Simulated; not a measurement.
# Sn2Ni2Cu4, PBE: a self-consistent calculation at fixed positions

Program: an electronic-structure code (development build), plane waves with its own PAW datasets. The cell is strained, with displaced atoms. It was generated, and needn't be a real material.

## Input

Lengths are in Å, energies in eV and positions fractional. Keys for the starting density, mixing and convergence are left out.

```yaml
crystal:
  lattice:
    - [-2.933027, 5.681962, 3.102802]
    - [2.939209, 0.101947, 2.90509]
    - [2.912004, 2.765893, 0.129152]
  atoms:
    - { symbol: Sn, position: [0.02618, 0.036956, 0.987202] }
    - { symbol: Sn, position: [0.504881, 0.51073, 0.990242] }
    - { symbol: Ni, position: [0.23367, 0.76294, 0.469517] }
    - { symbol: Ni, position: [0.743614, 0.266017, 0.470035] }
    - { symbol: Cu, position: [0.120294, 0.396763, 0.232431] }
    - { symbol: Cu, position: [0.623748, 0.911397, 0.23359] }
    - { symbol: Cu, position: [0.382492, 0.132631, 0.747358] }
    - { symbol: Cu, position: [0.901285, 0.594096, 0.755274] }
kpoints:
  mp_grid: { grid: [3, 5, 6], shift: [0.0, 0.5, 0.0] }
magnetization:
  spin_polarized: false
scf:
  occupations: { method: fermi_dirac }
  lower_state_search: "off"
hamiltonian:
  pseudopotentials: { kind: paw }
  xc: pbe
basis:
  ecutwfc: 420
```

## Result

- Free energy: -50225.0226 eV per cell, -6278.1278 eV per atom (its zero depends on the PAW datasets)
- Energy extrapolated to zero smearing: -50224.9720 eV per cell
- Valence electrons: 140
- k-points at the start of the run: 46
- Spin: not polarised

Electrons near each atom are the smooth valence density's integral over a sphere (radii in Å: Sn 1.40, Ni 1.38, Cu 1.40). The spheres may overlap, only waves up to 11 Å⁻¹ are summed, and the values aren't ionic charges.

| Atom | Electrons |
|---|---|
| Sn 1 | 13.01 |
| Sn 2 | 12.85 |
| Ni 3 | 18.18 |
| Ni 4 | 17.99 |
| Cu 5 | 19.33 |
| Cu 6 | 19.15 |
| Cu 7 | 19.29 |
| Cu 8 | 19.34 |

Long-wave Fourier components of the smooth valence density, as the integral over the cell of the density times exp(-iG·r), in electrons:

| h k l | d, Å | Re | Im |
|---|---|---|---|
| 1 0 0 | 6.783 | 2.50 | -2.93 |
| 0 1 1 | 3.533 | 1.31 | -4.31 |
| 0 1 0 | 3.404 | -2.13 | -5.43 |
| 1 1 1 | 3.395 | -10.4 | -8.12 |
| 2 0 0 | 3.392 | -3.42 | -8.47 |
| 1 0 1 | 3.289 | 1.41 | 0.07 |
| 1 -1 0 | 3.232 | -21.9 | -3.35 |
| 0 0 1 | 3.192 | -7.06 | -3.96 |
| 1 -1 -1 | 2.924 | -13.8 | 1.08 |
| 1 1 0 | 2.883 | -14.8 | 1.26 |
| 2 0 1 | 2.771 | -15.1 | 8.80 |
| 2 1 1 | 2.703 | -4.53 | -2.31 |
| 1 0 -1 | 2.606 | -1.77 | -1.43 |
| 2 -1 0 | 2.594 | -6.44 | -4.48 |

This state isn't known to be the ground state. Spin polarisation was switched off, and a magnetic state may lie much lower.
